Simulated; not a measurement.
# Cr2Mn2F10, PBE: a self-consistent calculation at fixed positions

Program: an electronic-structure code (development build), plane waves with its own PAW datasets. The cell is strained, with displaced atoms. It was generated, and needn't be a real material.

## Input

Lengths are in Å, energies in eV and positions fractional. Keys for the starting density, mixing and convergence are left out.

```yaml
crystal:
  lattice:
    - [4.332093, 3.094208, -0.009145]
    - [4.33789, -3.102369, -0.095078]
    - [3.184732, -0.093955, -6.604773]
  atoms:
    - { symbol: Cr, position: [0.994738, 0.989266, 0.013737] }
    - { symbol: Cr, position: [0.019101, 0.001543, 0.505343] }
    - { symbol: Mn, position: [0.505171, 0.487257, 0.778018] }
    - { symbol: Mn, position: [0.539991, 0.483508, 0.237525] }
    - { symbol: F, position: [0.90903, 0.129354, 0.760298] }
    - { symbol: F, position: [0.109851, 0.893894, 0.245812] }
    - { symbol: F, position: [0.742379, 0.31895, 0.046132] }
    - { symbol: F, position: [0.667443, 0.296241, 0.458805] }
    - { symbol: F, position: [0.273901, 0.68716, 0.963063] }
    - { symbol: F, position: [0.332432, 0.756213, 0.532338] }
    - { symbol: F, position: [0.270945, 0.220449, 0.903612] }
    - { symbol: F, position: [0.797625, 0.701393, 0.592717] }
    - { symbol: F, position: [0.737765, 0.807935, 0.083533] }
    - { symbol: F, position: [0.221716, 0.284851, 0.396672] }
kpoints:
  mp_grid: { grid: [4, 4, 3], shift: [0.0, 0.5, 0.0] }
magnetization:
  spin_polarized: false
scf:
  occupations: { method: gaussian, width: 0.025 }
  lower_state_search: "off"
hamiltonian:
  pseudopotentials: { kind: paw }
  xc: pbe
basis:
  ecutwfc: 420
```

## Result

- Free energy: -22632.7976 eV per cell, -1616.6284 eV per atom (its zero depends on the PAW datasets)
- Energy extrapolated to zero smearing: -22632.7929 eV per cell
- Valence electrons: 128
- k-points at the start of the run: 24
- Spin: not polarised

Electrons near each atom are the smooth valence density's integral over a sphere (radii in Å: Cr 1.40, Mn 1.40, F 0.96). The spheres may overlap, only waves up to 11 Å⁻¹ are summed, and the values aren't ionic charges.

| Atom | Electrons |
|---|---|
| Cr 1 | 14.98 |
| Cr 2 | 13.96 |
| Mn 3 | 14.49 |
| Mn 4 | 15.08 |
| F 5 | 6.74 |
| F 6 | 6.74 |
| F 7 | 6.80 |
| F 8 | 6.74 |
| F 9 | 6.76 |
| F 10 | 6.73 |
| F 11 | 6.72 |
| F 12 | 6.67 |
| F 13 | 6.76 |
| F 14 | 6.70 |

Long-wave Fourier components of the smooth valence density, as its integral over the cell times exp(-iG·r), in electrons:

| h k l | d, Å | Re | Im |
|---|---|---|---|
| 0 0 1 | 6.564 | 4.18 | -1.44 |
| 1 0 0 | 4.867 | 2.61 | 1.78 |
| 0 1 0 | 4.818 | 0.78 | -2.45 |
| 0 1 1 | 4.590 | 1.31 | -0.98 |
| 1 0 1 | 4.503 | -0.55 | 2.09 |
| 1 1 1 | 4.279 | 4.30 | 2.76 |
| 1 1 0 | 3.882 | 54.3 | -4.09 |
| 1 0 -1 | 3.502 | -1.74 | 2.31 |
| 0 1 -1 | 3.427 | -2.10 | 1.03 |
| 1 1 2 | 3.346 | -5.05 | 0.58 |
| 0 0 2 | 3.282 | 15.7 | 0.82 |
| 0 1 2 | 3.190 | 47.2 | 0.21 |
| 1 0 2 | 3.119 | 45.3 | -7.56 |
| 1 -1 0 | 3.097 | 42.8 | -7.72 |

This state isn't known to be the ground state.
